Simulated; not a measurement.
# Ge2, r2SCAN: a self-consistent calculation at fixed positions

Program: an electronic-structure code (development build), plane waves with its own PAW datasets. The cell is a known structure type with other elements put in, at an estimated volume. It was generated, and needn't be a real material.

## Input

Lengths are in Å, energies in eV and positions fractional. Keys for the starting density, mixing and convergence are left out.

```yaml
crystal:
  lattice:
    - [-0.00454572, 3.6067505, 0.00398867]
    - [3.59657874, -0.00454572, 0.00149637]
    - [1.79484185, 1.79797163, -2.84286469]
  atoms:
    - { symbol: Ge, position: [0.454329, 0.425141, 0.158725] }
    - { symbol: Ge, position: [0.94622, 0.996432, 0.997431] }
kpoints:
  mp_grid: { grid: [6, 6, 6], shift: [0.5, 0.0, 0.0] }
magnetization:
  spin_polarized: false
scf:
  occupations: { method: methfessel_paxton, width: 0.1518 }
  lower_state_search: "off"
hamiltonian:
  pseudopotentials: { kind: paw }
  xc: r2scan
basis:
  ecutwfc: 500
```

## Result

- Free energy: -8604.8323 eV per cell, -4302.4161 eV per atom (its zero depends on the PAW datasets)
- Energy extrapolated to zero smearing: -8604.8317 eV per cell
- Valence electrons: 28
- k-points at the start of the run: 108
- Spin: not polarised

Electrons near each atom are the smooth valence density's integral over a sphere (radii in Å: Ge 1.40). The spheres may overlap, only waves up to 11 Å⁻¹ are summed, and the values aren't ionic charges.

| Atom | Electrons |
|---|---|
| Ge 1 | 13.09 |
| Ge 2 | 13.09 |

Long-wave Fourier components of the smooth valence density, as its integral over the cell times exp(-iG·r), in electrons:

| h k l | d, Å | Re | Im |
|---|---|---|---|
| 1 0 0 | 3.050 | -0.15 | 0.47 |
| 1 0 1 | 3.043 | 1.76 | 9.79 |
| 0 1 0 | 3.042 | 1.06 | -4.22 |
| 0 1 1 | 3.039 | 1.32 | 5.30 |
| 0 0 1 | 2.846 | 14.5 | -7.72 |
| 1 -1 0 | 2.550 | 16.9 | 1.12 |
| 1 1 1 | 2.543 | 16.6 | 1.13 |
| 1 -1 -1 | 1.900 | 11.4 | 7.09 |
| 1 1 0 | 1.898 | 11.5 | 7.20 |
| 1 -1 1 | 1.898 | 9.24 | -4.18 |
| 1 1 2 | 1.894 | 8.71 | -3.91 |
| 2 0 1 | 1.803 | 11.2 | 1.51 |
| 0 2 1 | 1.798 | 13.2 | 0.03 |
| 1 0 -1 | 1.681 | 4.06 | -3.92 |

This state isn't known to be the ground state.
